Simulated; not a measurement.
# SiAuSc, r2SCAN with spin-orbit coupling: a self-consistent calculation at fixed positions

Program: an electronic-structure code (development build), plane waves with its own PAW datasets. The cell is a known structure type with other elements put in, at an estimated volume. It was generated, and needn't be a real material.

## Input

Lengths are in Å, energies in eV and positions fractional. Keys for the starting density, mixing and convergence are left out.

```yaml
crystal:
  lattice:
    - [0.0, 2.993435, 2.993435]
    - [2.993435, 0.0, 2.993435]
    - [2.993435, 2.993435, 0.0]
  atoms:
    - { symbol: Si, position: [0.0, 0.0, 0.0] }
    - { symbol: Au, position: [0.75, 0.75, 0.75] }
    - { symbol: Sc, position: [0.5, 0.5, 0.5] }
kpoints:
  mp_grid: { grid: [5, 5, 5], shift: [0.0, 0.0, 0.0] }
magnetization:
  noncollinear: true
  spin_orbit: true
scf:
  occupations: { method: fermi_dirac }
hamiltonian:
  pseudopotentials: { kind: paw_fr }
  xc: r2scan
basis:
  ecutwfc: 500
```

## Result

- Free energy: -15919.5226 eV per cell, -5306.5075 eV per atom (its zero depends on the PAW datasets)
- Energy extrapolated to zero smearing: -15919.5206 eV per cell
- Valence electrons: 34
- k-points at the start of the run: 10
- Spin: spinor wavefunctions, with every site's spin moment under 0.01 μB

Electrons near each atom are the smooth valence density's integral over a sphere (radii in Å: Si 1.40, Au 1.40, Sc 1.40). The spheres may overlap, only waves up to 11 Å⁻¹ are summed, and the values aren't ionic charges.

| Atom | Electrons |
|---|---|
| Si 1 | 3.46 |
| Au 2 | 18.35 |
| Sc 3 | 9.83 |

Long-wave Fourier components of the smooth valence density, as the integral over the cell of the density times exp(-iG·r), in electrons:

| h k l | d, Å | Re | Im |
|---|---|---|---|
| 0 0 1 | 3.457 | -5.54 | 13.1 |
| 0 1 0 | 3.457 | -5.54 | 13.1 |
| 1 0 0 | 3.457 | -5.54 | 13.1 |
| 1 1 1 | 3.457 | -5.54 | -13.1 |
| 0 1 1 | 2.993 | -4.29 | 0.00 |
| 1 0 1 | 2.993 | -4.29 | 0.00 |
| 1 1 0 | 2.993 | -4.29 | 0.00 |
| 0 1 -1 | 2.117 | 12.1 | 0.00 |
| 1 0 -1 | 2.117 | 12.1 | 0.00 |
| 1 1 2 | 2.117 | 12.1 | 0.00 |
| 1 -1 0 | 2.117 | 12.1 | 0.00 |
| 1 2 1 | 2.117 | 12.1 | 0.00 |
| 2 1 1 | 2.117 | 12.1 | 0.00 |
| 0 1 2 | 1.805 | -3.62 | -5.65 |

This state isn't known to be the ground state.
